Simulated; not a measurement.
# Cd6Tm2, PBE: a self-consistent calculation at fixed positions

Program: an electronic-structure code (development build), plane waves with its own PAW datasets. The cell is strained, with displaced atoms. It was generated, and needn't be a real material.

## Input

Lengths are in Å, energies in eV and positions fractional. Keys for the starting density, mixing and convergence are left out.

```yaml
crystal:
  lattice:
    - [3.620231, 5.510308, -0.039096]
    - [3.58942, -5.489695, 0.013802]
    - [0.017075, 0.02389, -4.946265]
  atoms:
    - { symbol: Cd, position: [0.845591, 0.182155, 0.745446] }
    - { symbol: Cd, position: [0.176155, 0.827133, 0.243754] }
    - { symbol: Cd, position: [0.29804, 0.114981, 0.749744] }
    - { symbol: Cd, position: [0.693916, 0.898365, 0.247411] }
    - { symbol: Cd, position: [0.125091, 0.308823, 0.250727] }
    - { symbol: Cd, position: [0.884442, 0.695476, 0.749581] }
    - { symbol: Tm, position: [0.376995, 0.634431, 0.761098] }
    - { symbol: Tm, position: [0.635927, 0.373096, 0.257314] }
kpoints:
  mp_grid: { grid: [3, 3, 4], shift: [0.0, 0.0, 0.5] }
magnetization:
  spin_polarized: true
scf:
  occupations: { method: fermi_dirac }
hamiltonian:
  pseudopotentials: { kind: paw }
  xc: pbe
basis:
  ecutwfc: 420
```

## Result

- Free energy: -75352.1994 eV per cell, -9419.0249 eV per atom (its zero depends on the PAW datasets)
- Energy extrapolated to zero smearing: -75351.9329 eV per cell
- Valence electrons: 166
- k-points at the start of the run: 18
- Spin: collinear
- Total spin moment of the cell: about 2.6 μB

Electrons near each atom are the smooth valence density's integral over a sphere (radii in Å: Cd 1.40, Tm 1.40). The spheres may overlap, only waves up to 11 Å⁻¹ are summed, and the values aren't ionic charges. The spin moments are the program's own, from other spheres that don't overlap.

| Atom | Electrons | Spin moment, μB |
|---|---|---|
| Cd 1 | 18.75 | 0.00 |
| Cd 2 | 18.75 | 0.00 |
| Cd 3 | 18.76 | 0.00 |
| Cd 4 | 18.76 | 0.00 |
| Cd 5 | 18.77 | 0.00 |
| Cd 6 | 18.77 | 0.00 |
| Tm 7 | 20.79 | 1.31 |
| Tm 8 | 20.78 | 1.31 |

Long-wave Fourier components of the smooth valence density, as its integral over the cell times exp(-iG·r), in electrons:

| h k l | d, Å | Re | Im |
|---|---|---|---|
| 1 0 0 | 6.045 | 4.56 | -1.17 |
| 0 1 0 | 6.014 | 3.16 | -0.79 |
| 1 -1 0 | 5.500 | 3.91 | 1.39 |
| 0 0 1 | 4.946 | 0.77 | -0.02 |
| 1 0 1 | 3.849 | 6.71 | 0.05 |
| 0 1 1 | 3.821 | -7.61 | 2.05 |
| 0 1 -1 | 3.819 | 7.75 | 3.25 |
| 1 0 -1 | 3.807 | -7.67 | -4.26 |
| 1 -1 1 | 3.695 | -3.71 | 4.44 |
| 1 -1 -1 | 3.660 | 3.51 | -1.63 |
| 1 1 0 | 3.605 | 12.0 | -3.53 |
| 2 -1 0 | 3.276 | -5.33 | -2.24 |
| 1 -2 0 | 3.261 | -6.89 | 3.19 |
| 2 0 0 | 3.023 | -34.6 | 0.76 |

This state isn't known to be the ground state. An open f shell has many self-consistent states, and a run often ends in a higher one.
